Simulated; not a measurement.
# Cd4S4Pb4Cu4, LDA: a self-consistent calculation at fixed positions

Program: an electronic-structure code (development build), plane waves with its own PAW datasets. The cell is a known structure type with other elements put in, at an estimated volume. It was generated, and needn't be a real material.

## Input

Lengths are in Å, energies in eV and positions fractional. Keys for the starting density, mixing and convergence are left out.

```yaml
crystal:
  lattice:
    - [10.105475, 0.0, 0.0]
    - [0.0, 9.05108, 0.0]
    - [0.0, 0.0, 4.194278]
  atoms:
    - { symbol: Cd, position: [0.25, 0.7172, 0.5] }
    - { symbol: Cd, position: [0.75, 0.2828, 0.5] }
    - { symbol: S, position: [0.0072, 0.7238, 0.5] }
    - { symbol: S, position: [0.9928, 0.2762, 0.5] }
    - { symbol: S, position: [0.5072, 0.2762, 0.5] }
    - { symbol: S, position: [0.4928, 0.7238, 0.5] }
    - { symbol: Cd, position: [0.5, 0.5, 0.5] }
    - { symbol: Cd, position: [0.0, 0.5, 0.5] }
    - { symbol: Pb, position: [0.25, 0.0495, 0.0] }
    - { symbol: Pb, position: [0.75, 0.9505, 0.0] }
    - { symbol: Pb, position: [0.25, 0.4743, 0.0] }
    - { symbol: Pb, position: [0.75, 0.5257, 0.0] }
    - { symbol: Cu, position: [0.0825, 0.3032, 0.0] }
    - { symbol: Cu, position: [0.9175, 0.6968, 0.0] }
    - { symbol: Cu, position: [0.5825, 0.6968, 0.0] }
    - { symbol: Cu, position: [0.4175, 0.3032, 0.0] }
kpoints:
  mp_grid: { grid: [2, 2, 4], shift: [0.5, 0.0, 0.0] }
magnetization:
  spin_polarized: false
scf:
  occupations: { method: cold, width: 0.0156 }
  lower_state_search: "off"
hamiltonian:
  pseudopotentials: { kind: paw }
  xc: lda
basis:
  ecutwfc: 420
```

## Result

- Free energy: -108572.5097 eV per cell, -6785.7819 eV per atom (its zero depends on the PAW datasets)
- Energy extrapolated to zero smearing: -108572.5097 eV per cell
- Valence electrons: 236
- k-points at the start of the run: 6
- Spin: not polarised

Electrons near each atom are the smooth valence density's integral over a sphere (radii in Å: Cd 1.40, S 1.32, Pb 1.40, Cu 1.40). The spheres may overlap, only waves up to 11 Å⁻¹ are summed, and the values aren't ionic charges.

| Atom | Electrons |
|---|---|
| Cd 1 | 18.83 |
| Cd 2 | 18.83 |
| S 3 | 5.78 |
| S 4 | 5.78 |
| S 5 | 5.78 |
| S 6 | 5.78 |
| Cd 7 | 19.66 |
| Cd 8 | 19.66 |
| Pb 9 | 11.83 |
| Pb 10 | 11.83 |
| Pb 11 | 12.35 |
| Pb 12 | 12.35 |
| Cu 13 | 18.86 |
| Cu 14 | 18.86 |
| Cu 15 | 18.86 |
| Cu 16 | 18.86 |

Long-wave Fourier components of the smooth valence density, as its integral over the cell times exp(-iG·r), in electrons:

| h k l | d, Å | Re | Im |
|---|---|---|---|
| 0 1 0 | 9.051 | -74.4 | 0.00 |
| 1 1 0 | 6.742 | -8.17 | 0.00 |
| 1 -1 0 | 6.742 | 8.17 | 0.00 |
| 2 0 0 | 5.053 | 9.01 | 0.00 |
| 0 2 0 | 4.526 | -29.3 | 0.00 |
| 2 1 0 | 4.412 | -38.7 | 0.00 |
| 2 -1 0 | 4.412 | -38.7 | 0.00 |
| 0 0 1 | 4.194 | 25.1 | 0.00 |
| 1 2 0 | 4.130 | 2.02 | 0.00 |
| 1 -2 0 | 4.130 | -2.02 | 0.00 |
| 0 1 1 | 3.805 | 17.4 | 0.00 |
| 0 1 -1 | 3.805 | 17.4 | 0.00 |
| 1 1 1 | 3.561 | -67.1 | 0.00 |
| 1 1 -1 | 3.561 | -67.1 | 0.00 |

This state isn't known to be the ground state.
